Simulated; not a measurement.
# Se2H, a composed functional: a self-consistent calculation at fixed positions

Program: an electronic-structure code (development build), plane waves with its own PAW datasets. The cell is a crystal's, with a point defect. It was generated, and needn't be a real material.

## Input

Lengths are in Å, energies in eV and positions fractional. Keys for the starting density, mixing and convergence are left out.

```yaml
crystal:
  lattice:
    - [3.406196, 0.001661, -0.002119]
    - [-1.701659, 2.945429, -0.004406]
    - [-0.003236, -0.009637, 5.195457]
  atoms:
    - { symbol: Se, position: [0.941621, 0.988042, 0.00089] }
    - { symbol: H, position: [0.680861, 0.339119, 0.277652] }
    - { symbol: Se, position: [0.338152, 0.655122, 0.754985] }
kpoints:
  mp_grid: { grid: [6, 6, 4], shift: [0.0, 0.0, 0.5] }
magnetization:
  spin_polarized: false
scf:
  occupations: { method: gaussian, width: 0.0518 }
  lower_state_search: "off"
hamiltonian:
  pseudopotentials: { kind: paw }
  xc:
    exchange: { pbe: { weight: 1.0, kappa: 0.786, mu: 0.1303 } }
    correlation: lyp
basis:
  ecutwfc: 420
```

## Result

- Free energy: -10854.6578 eV per cell, -3618.2193 eV per atom (its zero depends on the PAW datasets)
- Energy extrapolated to zero smearing: -10854.6571 eV per cell
- Valence electrons: 33
- k-points at the start of the run: 72
- Spin: not polarised

Electrons near each atom are the smooth valence density's integral over a sphere (radii in Å: Se 1.40, H 0.66). The spheres may overlap, only waves up to 11 Å⁻¹ are summed, and the values aren't ionic charges.

| Atom | Electrons |
|---|---|
| Se 1 | 15.23 |
| H 2 | 0.51 |
| Se 3 | 15.26 |

Long-wave Fourier components of the smooth valence density, as its integral over the cell times exp(-iG·r), in electrons:

| h k l | d, Å | Re | Im |
|---|---|---|---|
| 0 0 1 | 5.195 | 14.0 | 12.8 |
| 1 0 0 | 2.950 | 4.03 | -4.66 |
| 1 -1 0 | 2.948 | 5.51 | 12.3 |
| 0 1 0 | 2.946 | 4.30 | 9.12 |
| 0 0 2 | 2.598 | -0.55 | 0.74 |
| 1 0 -1 | 2.569 | 0.16 | 8.12 |
| 0 1 -1 | 2.567 | 18.1 | 6.28 |
| 1 -1 1 | 2.565 | -0.11 | -0.52 |
| 1 -1 -1 | 2.563 | 18.4 | 6.83 |
| 1 0 1 | 2.562 | 17.8 | -1.80 |
| 0 1 1 | 2.559 | 1.05 | -4.14 |
| 1 0 -2 | 1.952 | 10.9 | 9.21 |
| 0 1 -2 | 1.952 | 12.4 | -5.04 |
| 1 -1 2 | 1.950 | 10.2 | -4.77 |

This state isn't known to be the ground state.
